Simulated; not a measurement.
# S2O2C2HF, PBE: a self-consistent calculation at fixed positions

Program: an electronic-structure code (development build), plane waves with its own PAW datasets. The system is an isolated atom, molecule or cluster in a periodic box.

## Input

Lengths are in Å, energies in eV and positions fractional. Keys for the starting density, mixing and convergence are left out.

```yaml
crystal:
  lattice:
    - [14.00296, 0.0, 0.0]
    - [0.0, 11.179273, 0.0]
    - [0.0, 0.0, 13.424507]
  atoms:
    - { symbol: S, position: [0.650876839, 0.541084811, 0.499194097] }
    - { symbol: S, position: [0.575556275, 0.517777987, 0.36416663] }
    - { symbol: O, position: [0.578579235, 0.460031899, 0.575789953] }
    - { symbol: C, position: [0.487219272, 0.517833283, 0.571062221] }
    - { symbol: C, position: [0.436790909, 0.496492205, 0.493581957] }
    - { symbol: O, position: [0.482782755, 0.437305498, 0.409571132] }
    - { symbol: H, position: [0.455568036, 0.562694502, 0.63583337] }
    - { symbol: F, position: [0.349123161, 0.548029746, 0.478958347] }
kpoints:
  mp_grid: { grid: [1, 1, 1], shift: [0.0, 0.0, 0.0] }
magnetization:
  spin_polarized: false
scf:
  occupations: { method: fermi_dirac, width: 0.0107 }
  lower_state_search: "off"
hamiltonian:
  pseudopotentials: { kind: paw }
  xc: pbe
basis:
  ecutwfc: 420
```

## Result

- Free energy: -4258.7586 eV per cell, -532.3448 eV per atom (its zero depends on the PAW datasets)
- Energy extrapolated to zero smearing: -4258.7586 eV per cell
- Valence electrons: 40
- k-points at the start of the run: 1
- Spin: not polarised

Electrons near each atom are the smooth valence density's integral over a sphere (radii in Å: S 1.32, O 0.95, C 1.06, H 0.66, F 0.96). The spheres may overlap, only waves up to 11 Å⁻¹ are summed, and the values aren't ionic charges.

| Atom | Electrons |
|---|---|
| S 1 | 5.66 |
| S 2 | 5.68 |
| O 3 | 5.80 |
| C 4 | 4.85 |
| C 5 | 5.04 |
| O 6 | 5.79 |
| H 7 | 0.85 |
| F 8 | 6.79 |

Long-wave Fourier components of the smooth valence density, as its integral over the cell times exp(-iG·r), in electrons:

| h k l | d, Å | Re | Im |
|---|---|---|---|
| 1 0 0 | 14.003 | -32.0 | 1.79 |
| 0 0 1 | 13.425 | -34.6 | -3.55 |
| 0 1 0 | 11.179 | -37.1 | 1.00 |
| 1 0 1 | 9.691 | 27.0 | 2.22 |
| 1 0 -1 | 9.691 | 27.4 | -3.56 |
| 1 1 0 | 8.737 | 30.5 | -1.22 |
| 1 -1 0 | 8.737 | 28.8 | -1.86 |
| 0 1 1 | 8.591 | 31.8 | 2.04 |
| 0 1 -1 | 8.591 | 32.3 | -4.25 |
| 1 1 1 | 7.322 | -25.5 | -1.75 |
| 1 1 -1 | 7.322 | -26.8 | 2.38 |
| 1 -1 1 | 7.322 | -24.7 | -2.33 |
| 1 -1 -1 | 7.322 | -24.1 | 3.67 |
| 2 0 0 | 7.002 | 14.6 | -2.68 |

This state isn't known to be the ground state.
